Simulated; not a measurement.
# Ge2ThRu2, ωPBEh: a self-consistent calculation at fixed positions

Program: an electronic-structure code (development build), plane waves with its own PAW datasets. The cell matches entry 1539361 of the Crystallography Open Database, at 0.997 times its volume per atom.

## Input

Lengths are in Å, energies in eV and positions fractional. Keys for the starting density, mixing and convergence are left out.

```yaml
crystal:
  lattice:
    - [0.0, 4.259785, 0.0]
    - [4.259785, 0.0, 0.0]
    - [2.129893, 2.129893, -4.966087]
  atoms:
    - { symbol: Ge, position: [0.375, 0.375, 0.25] }
    - { symbol: Ge, position: [0.625, 0.625, 0.75] }
    - { symbol: Th, position: [0.0, 0.0, 0.0] }
    - { symbol: Ru, position: [0.75, 0.25, 0.5] }
    - { symbol: Ru, position: [0.25, 0.75, 0.5] }
kpoints:
  mp_grid: { grid: [3, 3, 2], shift: [0, 0, 0] }
magnetization:
  spin_polarized: false
scf:
  occupations: { method: fermi_dirac }
hamiltonian:
  pseudopotentials: { kind: paw }
  xc: wpbeh
basis:
  ecutwfc: 420
```

## Result

The hybrid ran on the mesh above. Its free energy and density were then corrected to a 5×5×4 mesh, by adding the change that a PBE run showed between the two meshes.

- Free energy: -33573.9736 eV per cell, -6714.7947 eV per atom (its zero depends on the PAW datasets)
- Valence electrons: 72
- k-points at the start of the run: 8
- Spin: not polarised

Electrons near each atom are the smooth valence density's integral over a sphere (radii in Å: Ge 1.40, Th 1.40, Ru 1.40). The spheres may overlap, only waves up to 11 Å⁻¹ are summed, and the values aren't ionic charges.

| Atom | Electrons |
|---|---|
| Ge 1 | 13.51 |
| Ge 2 | 13.51 |
| Th 3 | 8.40 |
| Ru 4 | 15.41 |
| Ru 5 | 15.41 |

Long-wave Fourier components of the smooth valence density, as its integral over the cell times exp(-iG·r), in electrons:

| h k l | d, Å | Re | Im |
|---|---|---|---|
| 0 0 1 | 4.966 | -18.9 | 0.00 |
| 0 1 0 | 3.915 | -9.74 | 0.00 |
| 0 1 1 | 3.915 | -9.74 | 0.00 |
| 1 0 0 | 3.915 | -9.74 | 0.00 |
| 1 0 1 | 3.915 | -9.74 | 0.00 |
| 1 1 1 | 3.012 | 3.65 | 0.00 |
| 1 -1 0 | 3.012 | 3.66 | 0.00 |
| 0 1 2 | 2.614 | 15.2 | 0.00 |
| 0 1 -1 | 2.614 | 15.2 | 0.00 |
| 1 0 2 | 2.614 | 15.2 | 0.00 |
| 1 0 -1 | 2.614 | 15.2 | 0.00 |
| 1 1 0 | 2.575 | 19.0 | 0.00 |
| 1 1 2 | 2.575 | 19.0 | 0.00 |
| 1 -1 1 | 2.575 | 19.0 | 0.00 |

This state isn't known to be the ground state.
